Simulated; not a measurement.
# S8Sc4Mn2, PBE: a self-consistent calculation at fixed positions

Program: an electronic-structure code (development build), plane waves with its own PAW datasets. The cell is strained, with displaced atoms. It was generated, and needn't be a real material.

## Input

Lengths are in Å, energies in eV and positions fractional. Keys for the starting density, mixing and convergence are left out.

```yaml
crystal:
  lattice:
    - [-0.107736, 5.147053, 5.074494]
    - [5.257875, -0.110618, 5.077376]
    - [5.237001, 5.129062, -0.089745]
  atoms:
    - { symbol: S, position: [0.285259, 0.214276, 0.255222] }
    - { symbol: S, position: [0.27161, 0.744799, 0.730258] }
    - { symbol: S, position: [0.277299, 0.250529, 0.697529] }
    - { symbol: S, position: [0.790425, 0.222321, 0.729171] }
    - { symbol: S, position: [0.737218, 0.26514, 0.270511] }
    - { symbol: S, position: [0.752687, 0.741689, 0.725423] }
    - { symbol: S, position: [0.274213, 0.696772, 0.243073] }
    - { symbol: S, position: [0.721285, 0.754304, 0.290793] }
    - { symbol: Sc, position: [0.484846, 0.490435, 0.532571] }
    - { symbol: Sc, position: [0.985485, 0.459632, 0.540175] }
    - { symbol: Sc, position: [0.496274, 0.470666, 0.007131] }
    - { symbol: Sc, position: [0.519325, 0.975494, 0.509073] }
    - { symbol: Mn, position: [0.117288, 0.113425, 0.13439] }
    - { symbol: Mn, position: [0.87275, 0.855594, 0.886394] }
kpoints:
  mp_grid: { grid: [3, 3, 3], shift: [0.5, 0.0, 0.5] }
magnetization:
  spin_polarized: false
scf:
  occupations: { method: fermi_dirac }
  lower_state_search: "off"
hamiltonian:
  pseudopotentials: { kind: paw }
  xc: pbe
basis:
  ecutwfc: 420
```

## Result

- Free energy: -23571.8607 eV per cell, -1683.7043 eV per atom (its zero depends on the PAW datasets)
- Energy extrapolated to zero smearing: -23571.5302 eV per cell
- Valence electrons: 122
- k-points at the start of the run: 14
- Spin: not polarised

Electrons near each atom are the smooth valence density's integral over a sphere (radii in Å: S 1.32, Sc 1.40, Mn 1.40). The spheres may overlap, only waves up to 11 Å⁻¹ are summed, and the values aren't ionic charges.

| Atom | Electrons |
|---|---|
| S 1 | 5.47 |
| S 2 | 5.49 |
| S 3 | 5.55 |
| S 4 | 5.57 |
| S 5 | 5.42 |
| S 6 | 5.51 |
| S 7 | 5.37 |
| S 8 | 5.47 |
| Sc 9 | 9.81 |
| Sc 10 | 9.85 |
| Sc 11 | 9.65 |
| Sc 12 | 9.98 |
| Mn 13 | 14.19 |
| Mn 14 | 14.38 |

Long-wave Fourier components of the smooth valence density, as its integral over the cell times exp(-iG·r), in electrons:

| h k l | d, Å | Re | Im |
|---|---|---|---|
| 0 1 0 | 6.059 | -0.09 | -1.35 |
| 1 0 0 | 6.053 | -2.42 | 1.50 |
| 0 0 1 | 6.029 | -4.44 | 2.78 |
| 1 1 1 | 5.890 | 1.67 | 1.62 |
| 0 1 1 | 5.300 | -1.05 | -1.57 |
| 1 0 1 | 5.192 | 0.73 | 0.78 |
| 1 1 0 | 5.120 | 0.01 | -0.28 |
| 1 -1 0 | 3.755 | 23.7 | 2.39 |
| 1 0 -1 | 3.714 | 23.6 | -2.07 |
| 0 1 -1 | 3.679 | 22.1 | 5.47 |
| 1 1 2 | 3.663 | -23.6 | 1.08 |
| 1 2 1 | 3.651 | -22.4 | -2.78 |
| 2 1 1 | 3.612 | -22.7 | -1.40 |
| 1 -1 -1 | 3.211 | 27.5 | -3.36 |

This state isn't known to be the ground state.
